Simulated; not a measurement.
# Pb4Y2, r2SCAN: a self-consistent calculation at fixed positions

Program: an electronic-structure code (development build), plane waves with its own PAW datasets. The cell is disordered. It was generated, and needn't be a real material.

## Input

Lengths are in Å, energies in eV and positions fractional. Keys for the starting density, mixing and convergence are left out.

```yaml
crystal:
  lattice:
    - [5.985276, -0.059637, -0.090109]
    - [-1.173827, 5.460092, 1.022491]
    - [0.911362, 0.006882, 5.33739]
  atoms:
    - { symbol: Pb, position: [0.788839, 0.812283, 0.058861] }
    - { symbol: Pb, position: [0.286521, 0.036412, 0.891359] }
    - { symbol: "Y", position: [0.690671, 0.507876, 0.621896] }
    - { symbol: "Y", position: [0.040392, 0.136258, 0.418181] }
    - { symbol: Pb, position: [0.310839, 0.700246, 0.34244] }
    - { symbol: Pb, position: [0.16472, 0.510463, 0.888127] }
kpoints:
  mp_grid: { grid: [3, 4, 4], shift: [0.5, 0.5, 0.0] }
magnetization:
  spin_polarized: false
scf:
  occupations: { method: cold, width: 0.2554 }
  lower_state_search: "off"
hamiltonian:
  pseudopotentials: { kind: paw }
  xc: r2scan
basis:
  ecutwfc: 500
```

## Result

- Free energy: -55402.0004 eV per cell, -9233.6667 eV per atom (its zero depends on the PAW datasets)
- Energy extrapolated to zero smearing: -55401.9977 eV per cell
- Valence electrons: 78
- k-points at the start of the run: 24
- Spin: not polarised

Electrons near each atom are the smooth valence density's integral over a sphere (radii in Å: Pb 1.40, Y 1.40). The spheres may overlap, only waves up to 11 Å⁻¹ are summed, and the values aren't ionic charges.

| Atom | Electrons |
|---|---|
| Pb 1 | 12.21 |
| Pb 2 | 12.28 |
| Y 3 | 8.83 |
| Y 4 | 8.86 |
| Pb 5 | 12.24 |
| Pb 6 | 12.26 |

Long-wave Fourier components of the smooth valence density, as its integral over the cell times exp(-iG·r), in electrons:

| h k l | d, Å | Re | Im |
|---|---|---|---|
| 1 0 0 | 5.733 | 6.95 | -14.9 |
| 0 1 0 | 5.445 | -2.30 | 13.5 |
| 0 0 1 | 5.259 | 8.39 | 2.55 |
| 1 -1 0 | 4.547 | 5.73 | 3.74 |
| 1 0 1 | 4.308 | 4.19 | -4.36 |
| 0 1 1 | 4.188 | 15.5 | 0.14 |
| 1 0 -1 | 3.551 | 0.30 | -1.68 |
| 1 1 0 | 3.537 | -1.64 | -6.78 |
| 0 1 -1 | 3.476 | -2.80 | 10.9 |
| 1 -1 -1 | 3.443 | -9.55 | -0.62 |
| 1 -1 1 | 3.437 | 13.1 | -3.54 |
| 1 1 1 | 3.323 | -17.5 | 3.97 |
| 2 0 0 | 2.866 | -20.5 | -0.49 |
| 2 -1 0 | 2.842 | 10.9 | 23.6 |

This state isn't known to be the ground state.
